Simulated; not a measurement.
# BrBiF2Cl6, PBE: a self-consistent calculation at fixed positions

Program: an electronic-structure code (development build), plane waves with its own PAW datasets. The cell is a known structure type with other elements put in, then strained and with its atoms displaced. It was generated, and needn't be a real material.

## Input

Lengths are in Å, energies in eV and positions fractional. Keys for the starting density, mixing and convergence are left out.

```yaml
crystal:
  lattice:
    - [0.026546, 5.127555, 5.133107]
    - [5.124431, 0.031633, 5.12802]
    - [5.125485, 5.123522, 0.030579]
  atoms:
    - { symbol: Br, position: [0.996486, 0.997959, 0.005893] }
    - { symbol: Bi, position: [0.507447, 0.498792, 0.503167] }
    - { symbol: F, position: [0.260907, 0.229204, 0.263349] }
    - { symbol: F, position: [0.740405, 0.743879, 0.754073] }
    - { symbol: Cl, position: [0.752435, 0.259528, 0.246561] }
    - { symbol: Cl, position: [0.239917, 0.748201, 0.267273] }
    - { symbol: Cl, position: [0.239017, 0.75253, 0.756724] }
    - { symbol: Cl, position: [0.737418, 0.262985, 0.747618] }
    - { symbol: Cl, position: [0.249287, 0.245692, 0.744095] }
    - { symbol: Cl, position: [0.740526, 0.748624, 0.261179] }
kpoints:
  mp_grid: { grid: [3, 3, 3], shift: [0.5, 0.5, 0.5] }
magnetization:
  spin_polarized: false
scf:
  occupations: { method: fermi_dirac }
  lower_state_search: "off"
hamiltonian:
  pseudopotentials: { kind: paw }
  xc: pbe
basis:
  ecutwfc: 420
```

## Result

- Free energy: -23267.8673 eV per cell, -2326.7867 eV per atom (its zero depends on the PAW datasets)
- Energy extrapolated to zero smearing: -23267.6153 eV per cell
- Valence electrons: 78
- k-points at the start of the run: 14
- Spin: not polarised

Electrons near each atom are the smooth valence density's integral over a sphere (radii in Å: Br 1.40, Bi 1.40, F 0.96, Cl 1.28). The spheres may overlap, only waves up to 11 Å⁻¹ are summed, and the values aren't ionic charges.

| Atom | Electrons |
|---|---|
| Br 1 | 5.79 |
| Bi 2 | 12.77 |
| F 3 | 6.42 |
| F 4 | 6.42 |
| Cl 5 | 6.12 |
| Cl 6 | 6.10 |
| Cl 7 | 6.10 |
| Cl 8 | 6.16 |
| Cl 9 | 6.09 |
| Cl 10 | 6.15 |

Long-wave Fourier components of the smooth valence density, as its integral over the cell times exp(-iG·r), in electrons:

| h k l | d, Å | Re | Im |
|---|---|---|---|
| 1 1 1 | 5.937 | -6.43 | 0.73 |
| 1 0 0 | 5.896 | -7.61 | 0.67 |
| 0 0 1 | 5.890 | -8.20 | 0.11 |
| 0 1 0 | 5.888 | -6.92 | 0.05 |
| 1 1 0 | 5.115 | 13.8 | -1.61 |
| 0 1 1 | 5.112 | 13.8 | -0.98 |
| 1 0 1 | 5.110 | 13.9 | 0.01 |
| 2 1 1 | 3.628 | 15.7 | -1.71 |
| 1 2 1 | 3.625 | 15.8 | 0.54 |
| 1 1 2 | 3.623 | 15.8 | -0.31 |
| 1 0 -1 | 3.607 | 15.8 | 0.80 |
| 1 -1 0 | 3.604 | 15.8 | -2.87 |
| 0 1 -1 | 3.603 | 15.7 | 1.44 |
| 2 2 1 | 3.096 | -6.61 | 0.82 |

This state isn't known to be the ground state.
